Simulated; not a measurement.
# Cu2Ba2Te6Y2, a composed functional: a self-consistent calculation at fixed positions

Program: an electronic-structure code (development build), plane waves with its own PAW datasets. The cell is strained, with displaced atoms. It was generated, and needn't be a real material.

## Input

Lengths are in Å, energies in eV and positions fractional. Keys for the starting density, mixing and convergence are left out.

```yaml
crystal:
  lattice:
    - [4.187023, -0.079807, -0.004785]
    - [2.226849, -7.258397, 0.25232]
    - [0.012272, 0.390989, -11.14698]
  atoms:
    - { symbol: Cu, position: [0.477047, 0.064965, 0.748652] }
    - { symbol: Cu, position: [0.518426, 0.942257, 0.24525] }
    - { symbol: Ba, position: [0.736062, 0.5024, 0.751358] }
    - { symbol: Ba, position: [0.248173, 0.502545, 0.253384] }
    - { symbol: Te, position: [0.360257, 0.271764, 0.942612] }
    - { symbol: Te, position: [0.647069, 0.734048, 0.441949] }
    - { symbol: Te, position: [0.647026, 0.724719, 0.062099] }
    - { symbol: Te, position: [0.362498, 0.279587, 0.560565] }
    - { symbol: "Y", position: [0.002328, 0.99953, 0.995654] }
    - { symbol: "Y", position: [0.001111, 0.001706, 0.494708] }
    - { symbol: Te, position: [0.074106, 0.860306, 0.748391] }
    - { symbol: Te, position: [0.933458, 0.142369, 0.248722] }
kpoints:
  mp_grid: { grid: [5, 3, 2], shift: [0.0, 0.0, 0.5] }
magnetization:
  spin_polarized: false
scf:
  occupations: { method: fermi_dirac }
  lower_state_search: "off"
hamiltonian:
  pseudopotentials: { kind: paw }
  xc: { exchange: { b88: 0.64, rpw86: 0.36 }, correlation: lda }
basis:
  ecutwfc: 420
```

## Result

- Free energy: -75716.0268 eV per cell, -6309.6689 eV per atom (its zero depends on the PAW datasets)
- Energy extrapolated to zero smearing: -75716.0230 eV per cell
- Valence electrons: 176
- k-points at the start of the run: 15
- Spin: not polarised

Electrons near each atom are the smooth valence density's integral over a sphere (radii in Å: Cu 1.40, Ba 1.40, Te 1.40, Y 1.40). The spheres may overlap, only waves up to 11 Å⁻¹ are summed, and the values aren't ionic charges.

| Atom | Electrons |
|---|---|
| Cu 1 | 18.65 |
| Cu 2 | 18.71 |
| Ba 3 | 7.42 |
| Ba 4 | 7.42 |
| Te 5 | 14.40 |
| Te 6 | 14.39 |
| Te 7 | 14.39 |
| Te 8 | 14.38 |
| Y 9 | 8.95 |
| Y 10 | 8.95 |
| Te 11 | 14.46 |
| Te 12 | 14.46 |

Long-wave Fourier components of the smooth valence density, as its integral over the cell times exp(-iG·r), in electrons:

| h k l | d, Å | Re | Im |
|---|---|---|---|
| 0 0 1 | 11.126 | 0.24 | -0.25 |
| 0 1 0 | 7.201 | 46.0 | -0.61 |
| 0 1 -1 | 6.249 | -11.6 | 0.21 |
| 0 1 1 | 5.860 | 12.1 | -0.70 |
| 0 0 2 | 5.563 | -19.1 | -1.29 |
| 0 1 -2 | 4.560 | -25.6 | 0.33 |
| 0 1 2 | 4.260 | -25.0 | 0.56 |
| 1 1 0 | 4.060 | -28.1 | 0.76 |
| 1 0 0 | 3.979 | -26.8 | -0.35 |
| 1 1 -1 | 3.833 | 19.8 | -2.39 |
| 1 1 1 | 3.795 | -20.6 | 0.20 |
| 1 0 1 | 3.775 | 16.8 | -0.94 |
| 1 0 -1 | 3.719 | -17.3 | 0.95 |
| 0 0 3 | 3.709 | -0.90 | -0.39 |

This state isn't known to be the ground state.
